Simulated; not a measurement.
# Lu4I4O4, a composed functional: a self-consistent calculation at fixed positions

Program: an electronic-structure code (development build), plane waves with its own PAW datasets. The cell is a slab in vacuum. It was generated, and needn't be a real material.

## Input

Lengths are in Å, energies in eV and positions fractional. Keys for the starting density, mixing and convergence are left out.

```yaml
crystal:
  lattice:
    - [3.945222, 0.0, 0.0]
    - [0.277038, -9.237227, 0.0]
    - [0.0, 0.0, 22.83022172]
  atoms:
    - { symbol: Lu, position: [0.733518, 0.376815, 0.45759181] }
    - { symbol: Lu, position: [0.74946, 0.367952, 0.62098123] }
    - { symbol: Lu, position: [0.242243, 0.619778, 0.37231351] }
    - { symbol: Lu, position: [0.249675, 0.607542, 0.53411084] }
    - { symbol: I, position: [0.248072, 0.186483, 0.37311434] }
    - { symbol: I, position: [0.224914, 0.167962, 0.53785944] }
    - { symbol: I, position: [0.749201, 0.822616, 0.45493718] }
    - { symbol: I, position: [0.739484, 0.809824, 0.62768649] }
    - { symbol: O, position: [0.75877, 0.481415, 0.37294967] }
    - { symbol: O, position: [0.743121, 0.496563, 0.53534694] }
    - { symbol: O, position: [0.25541, 0.492841, 0.45250257] }
    - { symbol: O, position: [0.199917, 0.483233, 0.6209498] }
kpoints:
  mp_grid: { grid: [5, 2, 1], shift: [0.0, 0.0, 0.0] }
magnetization:
  spin_polarized: false
scf:
  occupations: { method: gaussian, width: 0.0133 }
  lower_state_search: "off"
hamiltonian:
  pseudopotentials: { kind: paw }
  xc:
    exchange: { pbe: { weight: 1.0, kappa: 1.034, mu: 0.2527 } }
    correlation: pbe
efield:
  axis: 3
  dipole_correction: true
  amplitude: -0.038
basis:
  ecutwfc: 420
```

## Result

- Free energy: -91627.7646 eV per cell, -7635.6470 eV per atom (its zero depends on the PAW datasets)
- Energy extrapolated to zero smearing: -91627.7646 eV per cell
- Valence electrons: 192
- k-points at the start of the run: 6
- Spin: not polarised

Electrons near each atom are the smooth valence density's integral over a sphere (radii in Å: Lu 1.40, I 1.40, O 0.95). The spheres may overlap, only waves up to 11 Å⁻¹ are summed, and the values aren't ionic charges.

| Atom | Electrons |
|---|---|
| Lu 1 | 23.10 |
| Lu 2 | 22.84 |
| Lu 3 | 22.77 |
| Lu 4 | 22.97 |
| I 5 | 15.13 |
| I 6 | 15.12 |
| I 7 | 15.11 |
| I 8 | 15.09 |
| O 9 | 5.62 |
| O 10 | 5.80 |
| O 11 | 5.80 |
| O 12 | 5.66 |

Long-wave Fourier components of the smooth valence density, as the integral over the cell of the density times exp(-iG·r), in electrons:

| h k l | d, Å | Re | Im |
|---|---|---|---|
| 0 0 1 | 22.830 | -159 | -3.26 |
| 0 0 2 | 11.415 | 80.9 | 4.32 |
| 0 1 0 | 9.237 | -64.9 | -4.16 |
| 0 1 1 | 8.563 | 55.7 | 6.05 |
| 0 1 -1 | 8.563 | 53.0 | 1.73 |
| 0 0 3 | 7.610 | -1.56 | -2.85 |
| 0 1 2 | 7.181 | -31.5 | -5.32 |
| 0 1 -2 | 7.181 | -26.0 | -0.45 |
| 0 1 3 | 5.873 | 4.96 | 1.48 |
| 0 1 -3 | 5.873 | -1.08 | 0.29 |
| 0 0 4 | 5.708 | -39.1 | 0.55 |
| 0 1 4 | 4.856 | 12.3 | 3.49 |
| 0 1 -4 | 4.856 | 13.5 | 0.08 |
| 0 2 0 | 4.619 | -7.91 | 2.29 |

This state isn't known to be the ground state.
